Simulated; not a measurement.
# Ga4O6, PBE: a self-consistent calculation at fixed positions

Program: an electronic-structure code (development build), plane waves with its own PAW datasets. The cell is strained, with displaced atoms. It was generated, and needn't be a real material.

## Input

Lengths are in Å, energies in eV and positions fractional. Keys for the starting density, mixing and convergence are left out.

```yaml
crystal:
  lattice:
    - [2.411359, 4.234879, -0.016824]
    - [-2.392505, 4.223994, 0.021395]
    - [-2.433136, 1.406738, 4.331371]
  atoms:
    - { symbol: Ga, position: [0.378756, 0.269252, 0.075957] }
    - { symbol: Ga, position: [0.142604, 0.701726, 0.436581] }
    - { symbol: Ga, position: [0.652094, 0.698623, 0.941238] }
    - { symbol: Ga, position: [0.840053, 0.304928, 0.546528] }
    - { symbol: O, position: [0.5553, 0.200434, 0.726072] }
    - { symbol: O, position: [0.276182, 0.76874, 0.765779] }
    - { symbol: O, position: [0.947059, 0.50521, 0.743842] }
    - { symbol: O, position: [0.475056, 0.771748, 0.268666] }
    - { symbol: O, position: [0.740612, 0.202056, 0.24266] }
    - { symbol: O, position: [0.052279, 0.50897, 0.241907] }
kpoints:
  mp_grid: { grid: [5, 5, 4], shift: [0.5, 0.5, 0.0] }
magnetization:
  spin_polarized: false
scf:
  occupations: { method: fermi_dirac }
  lower_state_search: "off"
hamiltonian:
  pseudopotentials: { kind: paw }
  xc: pbe
basis:
  ecutwfc: 420
```

## Result

- Free energy: -18537.5446 eV per cell, -1853.7545 eV per atom (its zero depends on the PAW datasets)
- Energy extrapolated to zero smearing: -18537.5446 eV per cell
- Valence electrons: 88
- k-points at the start of the run: 51
- Spin: not polarised

Electrons near each atom are the smooth valence density's integral over a sphere (radii in Å: Ga 1.40, O 0.95). The spheres may overlap, only waves up to 11 Å⁻¹ are summed, and the values aren't ionic charges.

| Atom | Electrons |
|---|---|
| Ga 1 | 13.50 |
| Ga 2 | 13.47 |
| Ga 3 | 13.61 |
| Ga 4 | 13.71 |
| O 5 | 5.89 |
| O 6 | 5.86 |
| O 7 | 5.86 |
| O 8 | 5.93 |
| O 9 | 5.94 |
| O 10 | 5.88 |

Long-wave Fourier components of the smooth valence density, as its integral over the cell times exp(-iG·r), in electrons:

| h k l | d, Å | Re | Im |
|---|---|---|---|
| 0 0 1 | 4.311 | -1.19 | -2.04 |
| 1 1 0 | 4.019 | 0.18 | 1.15 |
| 0 1 1 | 3.985 | 0.18 | 0.21 |
| 1 0 0 | 3.966 | -2.75 | 2.96 |
| 1 1 1 | 3.541 | -12.2 | -0.28 |
| 1 0 -1 | 3.535 | -13.7 | -0.06 |
| 0 1 0 | 3.481 | -16.0 | 0.53 |
| 0 1 2 | 2.573 | -27.0 | -1.29 |
| 1 1 -1 | 2.567 | -24.8 | -0.66 |
| 1 0 1 | 2.542 | -23.8 | 0.12 |
| 2 1 0 | 2.436 | 20.5 | 0.45 |
| 1 2 1 | 2.427 | 20.5 | 1.05 |
| 1 -1 -1 | 2.402 | 21.7 | -0.55 |
| 1 0 -2 | 2.213 | 0.19 | -0.16 |

This state isn't known to be the ground state.
